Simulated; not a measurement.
# Co2Ti2O8Li2, PBE +U: a self-consistent calculation at fixed positions

Program: an electronic-structure code (development build), plane waves with its own PAW datasets. The cell is a known structure type with other elements put in, at an estimated volume. It was generated, and needn't be a real material.

## Input

Lengths are in Å, energies in eV and positions fractional. Keys for the starting density, mixing and convergence are left out.

```yaml
crystal:
  lattice:
    - [2.78321469, 4.25881315, 0.0]
    - [2.78321469, -4.25881315, 0.0]
    - [0.0, 0.0, -6.16952578]
  atoms:
    - { symbol: Co, position: [0.851, 0.149, 0.75] }
    - { symbol: Co, position: [0.149, 0.851, 0.25] }
    - { symbol: Ti, position: [0.5, 0.5, 0.0] }
    - { symbol: Ti, position: [0.5, 0.5, 0.5] }
    - { symbol: O, position: [0.7335, 0.7717, 0.75] }
    - { symbol: O, position: [0.2665, 0.2283, 0.25] }
    - { symbol: O, position: [0.7717, 0.7335, 0.25] }
    - { symbol: O, position: [0.2283, 0.2665, 0.75] }
    - { symbol: O, position: [0.2584, 0.7416, 0.4686] }
    - { symbol: O, position: [0.7416, 0.2584, 0.9686] }
    - { symbol: O, position: [0.7416, 0.2584, 0.5314] }
    - { symbol: O, position: [0.2584, 0.7416, 0.0314] }
    - { symbol: Li, position: [0.1641, 0.8359, 0.75] }
    - { symbol: Li, position: [0.8359, 0.1641, 0.25] }
kpoints:
  mp_grid: { grid: [4, 4, 3], shift: [0.5, 0.5, 0.5] }
magnetization:
  spin_polarized: true
scf:
  occupations: { method: fermi_dirac, width: 0.0445 }
hamiltonian:
  pseudopotentials: { kind: paw }
  xc: pbe
  hubbard:
    projectors: all-electron-ortho-atomic
    sites: [{ species: Co, l: d, u_eff: 5.93 }]
basis:
  ecutwfc: 420
```

## Result

- Free energy: -20199.2125 eV per cell, -1442.8009 eV per atom (its zero depends on the PAW datasets)
- Energy extrapolated to zero smearing: -20199.2125 eV per cell
- Valence electrons: 112
- k-points at the start of the run: 24 (the crystal's symmetry wasn't imposed)
- Spin: collinear
- Total spin moment of the cell: about 0.0 μB

Electrons near each atom are the smooth valence density's integral over a sphere (radii in Å: Co 1.39, Ti 1.40, O 0.95, Li 1.40). The spheres may overlap, only waves up to 11 Å⁻¹ are summed, and the values aren't ionic charges. The spin moments are the program's own, from other spheres that don't overlap.

| Atom | Electrons | Spin moment, μB |
|---|---|---|
| Co 1 | 19.13 | -2.51 |
| Co 2 | 19.13 | 2.51 |
| Ti 3 | 11.08 | 0.00 |
| Ti 4 | 11.08 | 0.00 |
| O 5 | 5.76 | -0.05 |
| O 6 | 5.76 | 0.05 |
| O 7 | 5.76 | 0.05 |
| O 8 | 5.76 | -0.05 |
| O 9 | 5.81 | 0.18 |
| O 10 | 5.81 | -0.18 |
| O 11 | 5.81 | -0.18 |
| O 12 | 5.81 | 0.18 |
| Li 13 | 3.56 | 0.00 |
| Li 14 | 3.56 | 0.00 |

Long-wave Fourier components of the smooth valence density, as the integral over the cell of the density times exp(-iG·r), in electrons:

| h k l | d, Å | Re | Im |
|---|---|---|---|
| 0 1 0 | 4.660 | 0.28 | 0.00 |
| 1 0 0 | 4.660 | 0.28 | 0.00 |
| 1 -1 0 | 4.259 | 6.51 | 0.00 |
| 0 1 1 | 3.718 | 22.2 | 0.00 |
| 0 1 -1 | 3.718 | -22.2 | 0.00 |
| 1 0 1 | 3.718 | -22.2 | 0.00 |
| 1 0 -1 | 3.718 | 22.2 | 0.00 |
| 1 -1 1 | 3.505 | -25.8 | 0.00 |
| 1 -1 -1 | 3.505 | 25.8 | 0.00 |
| 0 0 2 | 3.085 | -15.7 | 0.00 |
| 1 1 0 | 2.783 | 40.8 | 0.00 |
| 0 1 2 | 2.572 | -28.9 | 0.00 |
| 0 1 -2 | 2.572 | -28.9 | 0.00 |
| 1 0 2 | 2.572 | -28.9 | 0.00 |

This state isn't known to be the ground state.
